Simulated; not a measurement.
# NaO3Fe2, r2SCAN +U: a self-consistent calculation at fixed positions

Program: an electronic-structure code (development build), plane waves with its own PAW datasets. The cell matches entry 1529899 of the Crystallography Open Database, at 1.040 times its volume per atom.

## Input

Lengths are in Å, energies in eV and positions fractional. Keys for the starting density, mixing and convergence are left out.

```yaml
crystal:
  lattice:
    - [3.08718987, 0.0, 0.0]
    - [-1.54359493, 2.67358546, 0.0]
    - [0.0, 0.0, 7.88059167]
  atoms:
    - { symbol: Na, position: [0.0, 0.0, 0.5] }
    - { symbol: O, position: [0.33333, 0.66667, 0.665] }
    - { symbol: O, position: [0.66667, 0.33333, 0.335] }
    - { symbol: O, position: [0.0, 0.0, 0.0] }
    - { symbol: Fe, position: [0.33333, 0.66667, 0.1647] }
    - { symbol: Fe, position: [0.66667, 0.33333, 0.8353] }
kpoints:
  mp_grid: { grid: [7, 7, 3], shift: [0.0, 0.0, 0.0] }
magnetization:
  spin_polarized: true
scf:
  occupations: { method: fermi_dirac }
hamiltonian:
  pseudopotentials: { kind: paw }
  xc: r2scan
  hubbard:
    projectors: all-electron-ortho-atomic
    sites: [{ species: Fe, l: d, u_eff: 3.57 }]
basis:
  ecutwfc: 500
```

## Result

- Free energy: -12163.8742 eV per cell, -2027.3124 eV per atom (its zero depends on the PAW datasets)
- Energy extrapolated to zero smearing: -12163.8468 eV per cell
- Valence electrons: 59
- k-points at the start of the run: 74 (the crystal's symmetry wasn't imposed)
- Spin: collinear
- Total spin moment of the cell: about 0.0 μB

Electrons near each atom are the smooth valence density's integral over a sphere (radii in Å: Na 1.40, O 0.95, Fe 1.40). The spheres may overlap, only waves up to 11 Å⁻¹ are summed, and the values aren't ionic charges. The spin moments are the program's own, from other spheres that don't overlap.

| Atom | Electrons | Spin moment, μB |
|---|---|---|
| Na 1 | 8.85 | 0.00 |
| O 2 | 5.63 | -0.31 |
| O 3 | 5.63 | 0.31 |
| O 4 | 5.72 | 0.00 |
| Fe 5 | 15.08 | 3.81 |
| Fe 6 | 15.08 | -3.81 |

Long-wave Fourier components of the smooth valence density, as its integral over the cell times exp(-iG·r), in electrons:

| h k l | d, Å | Re | Im |
|---|---|---|---|
| 0 0 1 | 7.881 | 6.55 | 0.00 |
| 0 0 2 | 3.940 | -4.66 | 0.00 |
| 0 1 0 | 2.674 | -4.13 | 0.01 |
| 1 0 0 | 2.674 | -4.13 | 0.00 |
| 1 -1 0 | 2.674 | -4.13 | -0.01 |
| 0 0 3 | 2.627 | -14.7 | 0.00 |
| 0 1 1 | 2.532 | 3.76 | 0.06 |
| 0 1 -1 | 2.532 | -14.5 | 0.00 |
| 1 0 1 | 2.532 | -14.6 | 0.00 |
| 1 0 -1 | 2.532 | 3.72 | 0.00 |
| 1 -1 1 | 2.532 | 3.76 | -0.06 |
| 1 -1 -1 | 2.532 | -14.5 | 0.00 |
| 0 1 2 | 2.212 | 34.5 | 0.00 |
| 0 1 -2 | 2.212 | -3.91 | 0.06 |

This state isn't known to be the ground state.
